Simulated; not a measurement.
# Lu2Cl2H4O4, a composed functional: a self-consistent calculation at fixed positions

Program: an electronic-structure code (development build), plane waves with its own PAW datasets. The cell is a crystal's, with a point defect. It was generated, and needn't be a real material.

## Input

Lengths are in Å, energies in eV and positions fractional. Keys for the starting density, mixing and convergence are left out.

```yaml
crystal:
  lattice:
    - [5.965365, -0.026189, -0.080284]
    - [-0.014879, 3.525535, 0.056592]
    - [-1.708945, 0.109115, 6.421909]
  atoms:
    - { symbol: Lu, position: [0.278662, 0.253738, 0.107058] }
    - { symbol: Lu, position: [0.719248, 0.751708, 0.895321] }
    - { symbol: Cl, position: [0.227165, 0.741851, 0.418244] }
    - { symbol: Cl, position: [0.774721, 0.260118, 0.577681] }
    - { symbol: H, position: [0.105969, 0.753265, 0.909852] }
    - { symbol: O, position: [0.893225, 0.255829, 0.096792] }
    - { symbol: O, position: [0.125916, 0.757782, 0.764586] }
    - { symbol: H, position: [0.867046, 0.256087, 0.237242] }
    - { symbol: O, position: [0.540028, 0.747033, 0.155064] }
    - { symbol: O, position: [0.459009, 0.248413, 0.841879] }
    - { symbol: H, position: [0.646196, 0.749437, 0.304333] }
    - { symbol: H, position: [0.351216, 0.249078, 0.696899] }
kpoints:
  mp_grid: { grid: [3, 5, 3], shift: [0.0, 0.0, 0.5] }
magnetization:
  spin_polarized: false
scf:
  occupations: { method: fermi_dirac }
  lower_state_search: "off"
hamiltonian:
  pseudopotentials: { kind: paw }
  xc: { exchange: r2scan, correlation: pbe }
basis:
  ecutwfc: 500
```

## Result

- Free energy: -34000.8161 eV per cell, -2833.4013 eV per atom (its zero depends on the PAW datasets)
- Energy extrapolated to zero smearing: -34000.8161 eV per cell
- Valence electrons: 92
- k-points at the start of the run: 23
- Spin: not polarised

Electrons near each atom are the smooth valence density's integral over a sphere (radii in Å: Lu 1.40, Cl 1.28, H 0.66, O 0.95). The spheres may overlap, only waves up to 11 Å⁻¹ are summed, and the values aren't ionic charges.

| Atom | Electrons |
|---|---|
| Lu 1 | 22.81 |
| Lu 2 | 22.87 |
| Cl 3 | 6.28 |
| Cl 4 | 6.29 |
| H 5 | 1.06 |
| O 6 | 5.94 |
| O 7 | 5.72 |
| H 8 | 0.99 |
| O 9 | 5.91 |
| O 10 | 5.92 |
| H 11 | 0.91 |
| H 12 | 0.95 |

Long-wave Fourier components of the smooth valence density, as its integral over the cell times exp(-iG·r), in electrons:

| h k l | d, Å | Re | Im |
|---|---|---|---|
| 0 0 1 | 6.396 | 36.2 | 1.86 |
| 1 0 0 | 5.744 | -8.71 | -0.55 |
| 1 0 -1 | 4.997 | 12.0 | 1.08 |
| 1 0 1 | 3.795 | -26.7 | 3.02 |
| 0 1 0 | 3.524 | -0.73 | 0.00 |
| 0 0 2 | 3.198 | 4.84 | -3.10 |
| 1 0 -2 | 3.183 | 22.6 | 7.36 |
| 0 1 1 | 3.129 | -17.2 | -1.83 |
| 0 1 -1 | 3.046 | 17.2 | -3.42 |
| 1 1 0 | 3.004 | -23.0 | -0.33 |
| 1 -1 0 | 3.004 | 23.1 | 0.76 |
| 2 0 -1 | 2.933 | -23.6 | 2.45 |
| 1 -1 -1 | 2.914 | 20.6 | 4.21 |
| 2 0 0 | 2.872 | -29.0 | -0.45 |

This state isn't known to be the ground state.
